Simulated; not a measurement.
# Ge4Nd4In2, PBE +U: a self-consistent calculation at fixed positions

Program: an electronic-structure code (development build), plane waves with its own PAW datasets. The cell matches entry 1536957 of the Crystallography Open Database, at 1.002 times its volume per atom.

## Input

Lengths are in Å, energies in eV and positions fractional. Keys for the starting density, mixing and convergence are left out.

```yaml
crystal:
  lattice:
    - [7.49988342, 0.0, 0.0]
    - [0.0, 7.49988342, 0.0]
    - [0.0, 0.0, 4.32714058]
  atoms:
    - { symbol: Ge, position: [0.38086, 0.88086, 0.0] }
    - { symbol: Ge, position: [0.11914, 0.38086, 0.0] }
    - { symbol: Ge, position: [0.61914, 0.11914, 0.0] }
    - { symbol: Ge, position: [0.88086, 0.61914, 0.0] }
    - { symbol: Nd, position: [0.17894, 0.67894, 0.5], spin: 3.0 }
    - { symbol: Nd, position: [0.32106, 0.17894, 0.5], spin: 3.0 }
    - { symbol: Nd, position: [0.82106, 0.32106, 0.5], spin: 3.0 }
    - { symbol: Nd, position: [0.67894, 0.82106, 0.5], spin: 3.0 }
    - { symbol: In, position: [0.0, 0.0, 0.0] }
    - { symbol: In, position: [0.5, 0.5, 0.0] }
kpoints:
  mp_grid: { grid: [3, 3, 4], shift: [0.0, 0.0, 0.5] }
magnetization:
  spin_polarized: true
scf:
  occupations: { method: gaussian, width: 0.0344 }
hamiltonian:
  pseudopotentials: { kind: paw }
  xc: pbe
  hubbard:
    projectors: all-electron-ortho-atomic
    sites: [{ species: Nd, l: f, u_eff: 4.62 }]
basis:
  ecutwfc: 420
```

## Result

- Free energy: -57704.2048 eV per cell, -5770.4205 eV per atom (its zero depends on the PAW datasets)
- Energy extrapolated to zero smearing: -57704.2035 eV per cell
- Valence electrons: 138
- k-points at the start of the run: 18 (the crystal's symmetry wasn't imposed)
- Spin: collinear
- Total spin moment of the cell: about 13.0 μB

Electrons near each atom are the smooth valence density's integral over a sphere (radii in Å: Ge 1.40, Nd 1.40, In 1.40). The spheres may overlap, only waves up to 11 Å⁻¹ are summed, and the values aren't ionic charges. The spin moments are the program's own, from other spheres that don't overlap.

| Atom | Electrons | Spin moment, μB |
|---|---|---|
| Ge 1 | 13.05 | -0.01 |
| Ge 2 | 13.05 | -0.01 |
| Ge 3 | 13.05 | -0.01 |
| Ge 4 | 13.05 | -0.01 |
| Nd 5 | 11.50 | 3.08 |
| Nd 6 | 11.50 | 3.08 |
| Nd 7 | 11.50 | 3.08 |
| Nd 8 | 11.50 | 3.08 |
| In 9 | 11.46 | 0.00 |
| In 10 | 11.46 | 0.00 |

Long-wave Fourier components of the smooth valence density, as its integral over the cell times exp(-iG·r), in electrons:

| h k l | d, Å | Re | Im |
|---|---|---|---|
| 1 1 0 | 5.303 | -12.9 | 0.00 |
| 1 -1 0 | 5.303 | -12.9 | 0.00 |
| 0 0 1 | 4.327 | 28.2 | -0.01 |
| 0 2 0 | 3.750 | 0.42 | 0.00 |
| 2 0 0 | 3.750 | 0.42 | 0.00 |
| 1 2 0 | 3.354 | 7.37 | 0.00 |
| 1 -2 0 | 3.354 | -7.37 | 0.00 |
| 2 1 0 | 3.354 | -7.37 | 0.00 |
| 2 -1 0 | 3.354 | 7.37 | 0.00 |
| 1 1 -1 | 3.353 | -0.03 | -0.01 |
| 1 -1 1 | 3.353 | -0.02 | -0.01 |
| 1 -1 -1 | 3.353 | -0.02 | 0.01 |
| 0 2 1 | 2.834 | 32.0 | 0.00 |
| 0 2 -1 | 2.834 | 32.0 | 0.00 |

This state isn't known to be the ground state. An open f shell has many self-consistent states, and a run often ends in a higher one.
